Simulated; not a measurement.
# Ni2P2, PBE: a self-consistent calculation at fixed positions

Program: an electronic-structure code (development build), plane waves with its own PAW datasets. The cell is a known structure type with other elements put in, at an estimated volume. It was generated, and needn't be a real material.

## Input

Lengths are in Å, energies in eV and positions fractional. Keys for the starting density, mixing and convergence are left out.

```yaml
crystal:
  lattice:
    - [4.93978937, 2.46989469, 2.46989469]
    - [2.46989469, 4.93978937, 2.46989469]
    - [2.46989469, 2.46989469, 4.93978937]
  atoms:
    - { symbol: Ni, position: [0.0, 0.0, 0.0], spin: 3.0 }
    - { symbol: Ni, position: [0.5, 0.5, 0.5], spin: 3.0 }
    - { symbol: P, position: [0.25, 0.25, 0.25] }
    - { symbol: P, position: [0.75, 0.75, 0.75] }
kpoints:
  mp_grid: { grid: [6, 6, 6], shift: [0.0, 0.0, 0.0] }
magnetization:
  spin_polarized: true
scf:
  occupations: { method: gaussian, width: 0.02 }
hamiltonian:
  pseudopotentials: { kind: paw }
  xc: pbe
basis:
  ecutwfc: 420
```

## Result

- Free energy: -13190.8093 eV per cell, -3297.7023 eV per atom (its zero depends on the PAW datasets)
- Energy extrapolated to zero smearing: -13190.8092 eV per cell
- Valence electrons: 46
- k-points at the start of the run: 32
- Spin: collinear, with every site's spin moment under 0.01 μB

Electrons near each atom are the smooth valence density's integral over a sphere (radii in Å: Ni 1.38, P 1.39). The spheres may overlap, only waves up to 11 Å⁻¹ are summed, and the values aren't ionic charges.

| Atom | Electrons |
|---|---|
| Ni 1 | 17.53 |
| Ni 2 | 17.53 |
| P 3 | 4.49 |
| P 4 | 4.49 |

Long-wave Fourier components of the smooth valence density, as the integral over the cell of the density times exp(-iG·r), in electrons:

| h k l | d, Å | Re | Im |
|---|---|---|---|
| 2 2 2 | 2.852 | 23.4 | 0.00 |
| 0 1 1 | 2.852 | 23.4 | 0.00 |
| 1 0 1 | 2.852 | 23.4 | 0.00 |
| 1 1 0 | 2.852 | 23.4 | 0.00 |
| 1 1 2 | 2.470 | 26.3 | 0.00 |
| 1 2 1 | 2.470 | 26.3 | 0.00 |
| 2 1 1 | 2.470 | 26.3 | 0.00 |
| 2 3 3 | 1.746 | 18.5 | 0.00 |
| 3 2 3 | 1.746 | 18.5 | 0.00 |
| 3 3 2 | 1.746 | 18.5 | 0.00 |
| 0 1 -1 | 1.746 | 18.5 | 0.00 |
| 1 0 -1 | 1.746 | 18.5 | 0.00 |
| 1 -1 0 | 1.746 | 18.5 | 0.00 |
| 3 3 4 | 1.489 | 15.9 | 0.00 |

This state isn't known to be the ground state.
